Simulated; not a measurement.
# Nd2Au2, PBE +U: a self-consistent calculation at fixed positions

Program: an electronic-structure code (development build), plane waves with its own PAW datasets. The cell matches entry 1510256 of the Crystallography Open Database, at 0.992 times its volume per atom.

## Input

Lengths are in Å, energies in eV and positions fractional. Keys for the starting density, mixing and convergence are left out.

```yaml
crystal:
  lattice:
    - [3.64855927, 3.64855927, 0.0]
    - [0.0, 3.64855927, 3.64855927]
    - [3.64855927, 0.0, 3.64855927]
  atoms:
    - { symbol: Nd, position: [0.25, 0.25, 0.25], spin: 3.0 }
    - { symbol: Nd, position: [0.75, 0.75, 0.75], spin: 3.0 }
    - { symbol: Au, position: [0.0, 0.0, 0.0] }
    - { symbol: Au, position: [0.5, 0.5, 0.5] }
kpoints:
  mp_grid: { grid: [4, 4, 4], shift: [0.0, 0.0, 0.0] }
magnetization:
  spin_polarized: true
scf:
  occupations: { method: gaussian, width: 0.0189 }
hamiltonian:
  pseudopotentials: { kind: paw }
  xc: pbe
  hubbard:
    projectors: all-electron-ortho-atomic
    sites: [{ species: Nd, l: f, u_eff: 7.0 }]
basis:
  ecutwfc: 420
```

## Result

- Free energy: -40962.1525 eV per cell, -10240.5381 eV per atom (its zero depends on the PAW datasets)
- Energy extrapolated to zero smearing: -40962.1520 eV per cell
- Valence electrons: 66
- k-points at the start of the run: 36 (the crystal's symmetry wasn't imposed)
- Spin: collinear
- Total spin moment of the cell: about 6.4 μB

Electrons near each atom are the smooth valence density's integral over a sphere (radii in Å: Nd 1.40, Au 1.40). The spheres may overlap, only waves up to 11 Å⁻¹ are summed, and the values aren't ionic charges. The spin moments are the program's own, from other spheres that don't overlap.

| Atom | Electrons | Spin moment, μB |
|---|---|---|
| Nd 1 | 11.48 | 3.06 |
| Nd 2 | 11.48 | 3.06 |
| Au 3 | 17.89 | 0.00 |
| Au 4 | 17.89 | 0.00 |

Long-wave Fourier components of the smooth valence density, as its integral over the cell times exp(-iG·r), in electrons:

| h k l | d, Å | Re | Im |
|---|---|---|---|
| 0 1 1 | 3.649 | 11.2 | 0.00 |
| 1 0 1 | 3.649 | 11.2 | 0.00 |
| 1 1 0 | 3.649 | 11.2 | 0.00 |
| 0 1 -1 | 2.580 | 30.5 | 0.00 |
| 1 0 -1 | 2.580 | 30.5 | 0.00 |
| 1 1 2 | 2.580 | 30.5 | 0.00 |
| 1 2 1 | 2.580 | 30.5 | 0.00 |
| 1 -1 0 | 2.580 | 30.5 | 0.00 |
| 2 1 1 | 2.580 | 30.5 | 0.00 |
| 0 0 2 | 2.107 | 7.93 | 0.00 |
| 0 2 0 | 2.107 | 7.93 | 0.00 |
| 2 0 0 | 2.107 | 7.91 | 0.00 |
| 2 2 2 | 2.107 | 7.93 | 0.00 |
| 0 2 2 | 1.824 | 16.5 | 0.00 |

This state isn't known to be the ground state. An open f shell has many self-consistent states, and a run often ends in a higher one.
